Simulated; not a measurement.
# La2Er2Al2, LDA: a self-consistent calculation at fixed positions

Program: an electronic-structure code (development build), plane waves with its own PAW datasets. The cell is a known structure type with other elements put in, then strained and with its atoms displaced. It was generated, and needn't be a real material.

## Input

Lengths are in Å, energies in eV and positions fractional. Keys for the starting density, mixing and convergence are left out.

```yaml
crystal:
  lattice:
    - [0.137648, 4.605279, 0.136925]
    - [4.454718, 0.137648, -0.095038]
    - [2.458686, 2.137339, -7.423065]
  atoms:
    - { symbol: La, position: [0.006176, 0.007142, 0.995297] }
    - { symbol: La, position: [0.758092, 0.262067, 0.494105] }
    - { symbol: Er, position: [0.425429, 0.406333, 0.161653] }
    - { symbol: Er, position: [0.168765, 0.676346, 0.657014] }
    - { symbol: Al, position: [0.571208, 0.584524, 0.838469] }
    - { symbol: Al, position: [0.335117, 0.835415, 0.335766] }
kpoints:
  mp_grid: { grid: [4, 4, 3], shift: [0.0, 0.5, 0.5] }
magnetization:
  spin_polarized: false
scf:
  occupations: { method: fermi_dirac, width: 0.0314 }
  lower_state_search: "off"
hamiltonian:
  pseudopotentials: { kind: paw }
  xc: lda
basis:
  ecutwfc: 420
```

## Result

- Free energy: -36899.7246 eV per cell, -6149.9541 eV per atom (its zero depends on the PAW datasets)
- Energy extrapolated to zero smearing: -36899.6444 eV per cell
- Valence electrons: 72
- k-points at the start of the run: 24
- Spin: not polarised

Electrons near each atom are the smooth valence density's integral over a sphere (radii in Å: La 1.40, Er 1.40, Al 1.40). The spheres may overlap, only waves up to 11 Å⁻¹ are summed, and the values aren't ionic charges.

| Atom | Electrons |
|---|---|
| La 1 | 8.27 |
| La 2 | 8.27 |
| Er 3 | 20.45 |
| Er 4 | 20.41 |
| Al 5 | 2.40 |
| Al 6 | 2.48 |

Long-wave Fourier components of the smooth valence density, as its integral over the cell times exp(-iG·r), in electrons:

| h k l | d, Å | Re | Im |
|---|---|---|---|
| 0 0 1 | 7.428 | -0.46 | -0.41 |
| 1 0 0 | 4.467 | -2.40 | -17.9 |
| 0 1 1 | 4.313 | -18.7 | -3.58 |
| 1 0 1 | 4.311 | -2.53 | 18.8 |
| 0 1 0 | 4.206 | -16.9 | 1.27 |
| 0 0 2 | 3.714 | -3.69 | -27.1 |
| 1 0 -1 | 3.478 | -11.8 | -19.0 |
| 0 1 2 | 3.386 | 17.5 | 10.9 |
| 1 1 1 | 3.299 | 0.00 | 1.09 |
| 1 0 2 | 3.266 | -10.1 | 17.5 |
| 0 1 -1 | 3.235 | 19.9 | -12.2 |
| 1 -1 0 | 3.098 | -0.09 | -2.52 |
| 1 1 0 | 3.028 | 24.0 | 23.1 |
| 1 1 2 | 3.002 | 24.5 | -23.7 |

This state isn't known to be the ground state.
